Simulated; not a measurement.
# Bi8Ir4, a composed functional: a self-consistent calculation at fixed positions

Program: an electronic-structure code (development build), plane waves with its own PAW datasets. The cell is a known structure type with other elements put in, at an estimated volume. It was generated, and needn't be a real material.

## Input

Lengths are in Å, energies in eV and positions fractional. Keys for the starting density, mixing and convergence are left out.

```yaml
crystal:
  lattice:
    - [6.807479, 0.0, 0.0]
    - [-1.931242, 6.829416, 0.0]
    - [-1.328321, -2.26459, 6.633955]
  atoms:
    - { symbol: Bi, position: [0.24723, 0.68827, 0.00784] }
    - { symbol: Bi, position: [0.75277, 0.31173, 0.99216] }
    - { symbol: Bi, position: [0.23212, 0.16575, 0.95263] }
    - { symbol: Bi, position: [0.76788, 0.83425, 0.04737] }
    - { symbol: Bi, position: [0.27644, 0.06318, 0.48397] }
    - { symbol: Bi, position: [0.72356, 0.93682, 0.51603] }
    - { symbol: Bi, position: [0.25658, 0.54572, 0.46177] }
    - { symbol: Bi, position: [0.74342, 0.45428, 0.53823] }
    - { symbol: Ir, position: [0.45646, 0.90388, 0.78148] }
    - { symbol: Ir, position: [0.54354, 0.09612, 0.21852] }
    - { symbol: Ir, position: [0.45738, 0.46189, 0.78452] }
    - { symbol: Ir, position: [0.54262, 0.53811, 0.21548] }
kpoints:
  mp_grid: { grid: [3, 3, 3], shift: [0.5, 0.0, 0.0] }
magnetization:
  spin_polarized: false
scf:
  occupations: { method: fermi_dirac, width: 0.0388 }
  lower_state_search: "off"
hamiltonian:
  pseudopotentials: { kind: paw }
  xc: { exchange: { b88: 0.23, pbe: 0.77 }, correlation: pbesol }
basis:
  ecutwfc: 420
```

## Result

- Free energy: -147225.8861 eV per cell, -12268.8238 eV per atom (its zero depends on the PAW datasets)
- Energy extrapolated to zero smearing: -147225.8780 eV per cell
- Valence electrons: 188
- k-points at the start of the run: 14
- Spin: not polarised

Electrons near each atom are the smooth valence density's integral over a sphere (radii in Å: Bi 1.40, Ir 1.40). The spheres may overlap, only waves up to 11 Å⁻¹ are summed, and the values aren't ionic charges.

| Atom | Electrons |
|---|---|
| Bi 1 | 12.90 |
| Bi 2 | 12.90 |
| Bi 3 | 12.89 |
| Bi 4 | 12.89 |
| Bi 5 | 12.85 |
| Bi 6 | 12.85 |
| Bi 7 | 12.90 |
| Bi 8 | 12.90 |
| Ir 9 | 16.02 |
| Ir 10 | 16.02 |
| Ir 11 | 16.03 |
| Ir 12 | 16.03 |

Long-wave Fourier components of the smooth valence density, as its integral over the cell times exp(-iG·r), in electrons:

| h k l | d, Å | Re | Im |
|---|---|---|---|
| 0 0 1 | 6.634 | 12.1 | 0.00 |
| 0 1 0 | 6.463 | -2.20 | 0.00 |
| 1 0 0 | 6.299 | -59.7 | 0.00 |
| 0 1 -1 | 5.626 | 3.00 | 0.00 |
| 1 -1 0 | 5.537 | 0.74 | 0.00 |
| 1 0 -1 | 5.362 | -16.2 | 0.00 |
| 1 -1 1 | 4.327 | -3.53 | 0.00 |
| 1 -1 -1 | 4.179 | 2.93 | 0.00 |
| 1 1 -1 | 4.077 | -4.79 | 0.00 |
| 1 0 1 | 4.047 | 8.08 | 0.00 |
| 0 1 1 | 4.025 | -0.21 | 0.00 |
| 1 1 0 | 3.902 | 3.92 | 0.00 |
| 0 1 -2 | 3.436 | -2.33 | 0.00 |
| 1 -2 0 | 3.373 | 11.0 | 0.00 |

This state isn't known to be the ground state.
